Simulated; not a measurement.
# Zn13Co, a composed functional: a self-consistent calculation at fixed positions

Program: an electronic-structure code (development build), plane waves with its own PAW datasets. The cell is strained, with displaced atoms. It was generated, and needn't be a real material.

## Input

Lengths are in Å, energies in eV and positions fractional. Keys for the starting density, mixing and convergence are left out.

```yaml
crystal:
  lattice:
    - [3.725952, 3.644489, 3.790918]
    - [3.613406, -3.656827, 3.905682]
    - [2.999354, 0.105541, -3.85366]
  atoms:
    - { symbol: Zn, position: [0.36644, 0.784342, 0.321367] }
    - { symbol: Zn, position: [0.232709, 0.614989, 0.687846] }
    - { symbol: Zn, position: [0.628051, 0.224054, 0.690062] }
    - { symbol: Zn, position: [0.787593, 0.393652, 0.315144] }
    - { symbol: Co, position: [0.008178, 0.009505, 0.505233] }
    - { symbol: Zn, position: [0.359367, 0.990196, 0.7716] }
    - { symbol: Zn, position: [0.993423, 0.642087, 0.202646] }
    - { symbol: Zn, position: [0.664608, 0.004831, 0.224689] }
    - { symbol: Zn, position: [0.999363, 0.355846, 0.811621] }
    - { symbol: Zn, position: [0.21499, 0.220204, 0.367488] }
    - { symbol: Zn, position: [0.778793, 0.76921, 0.634492] }
    - { symbol: Zn, position: [0.627053, 0.607453, 0.929583] }
    - { symbol: Zn, position: [0.378261, 0.400564, 0.061676] }
    - { symbol: Zn, position: [0.985418, 0.0048, 0.985858] }
kpoints:
  mp_grid: { grid: [3, 3, 4], shift: [0.0, 0.5, 0.0] }
magnetization:
  spin_polarized: false
scf:
  occupations: { method: gaussian, width: 0.0706 }
  lower_state_search: "off"
hamiltonian:
  pseudopotentials: { kind: paw }
  xc: { exchange: r2scan, correlation: pbe }
basis:
  ecutwfc: 500
```

## Result

- Free energy: -48356.8486 eV per cell, -3454.0606 eV per atom (its zero depends on the PAW datasets)
- Energy extrapolated to zero smearing: -48356.8440 eV per cell
- Valence electrons: 173
- k-points at the start of the run: 19
- Spin: not polarised

Electrons near each atom are the smooth valence density's integral over a sphere (radii in Å: Zn 1.40, Co 1.39). The spheres may overlap, only waves up to 11 Å⁻¹ are summed, and the values aren't ionic charges.

| Atom | Electrons |
|---|---|
| Zn 1 | 11.51 |
| Zn 2 | 11.41 |
| Zn 3 | 11.49 |
| Zn 4 | 11.47 |
| Co 5 | 17.11 |
| Zn 6 | 11.55 |
| Zn 7 | 11.63 |
| Zn 8 | 11.49 |
| Zn 9 | 11.62 |
| Zn 10 | 11.55 |
| Zn 11 | 11.54 |
| Zn 12 | 11.71 |
| Zn 13 | 11.62 |
| Zn 14 | 11.64 |

Long-wave Fourier components of the smooth valence density, as its integral over the cell times exp(-iG·r), in electrons:

| h k l | d, Å | Re | Im |
|---|---|---|---|
| 1 0 0 | 6.008 | 13.6 | 1.45 |
| 0 1 0 | 5.982 | 8.23 | -0.13 |
| 1 1 0 | 5.260 | 7.26 | -3.01 |
| 0 0 1 | 4.827 | -6.10 | 2.11 |
| 0 1 -1 | 3.997 | -18.1 | -1.20 |
| 1 0 -1 | 3.854 | -11.7 | 4.76 |
| 1 1 -1 | 3.850 | -7.14 | 1.45 |
| 1 0 1 | 3.677 | -9.91 | 0.43 |
| 1 -1 0 | 3.648 | 7.61 | 1.83 |
| 0 1 1 | 3.554 | -16.5 | 0.29 |
| 1 1 1 | 3.321 | -0.80 | 5.22 |
| 2 1 0 | 3.166 | 3.72 | -4.44 |
| 1 2 0 | 3.155 | 8.90 | -1.64 |
| 2 0 0 | 3.004 | -0.29 | 3.26 |

This state isn't known to be the ground state.
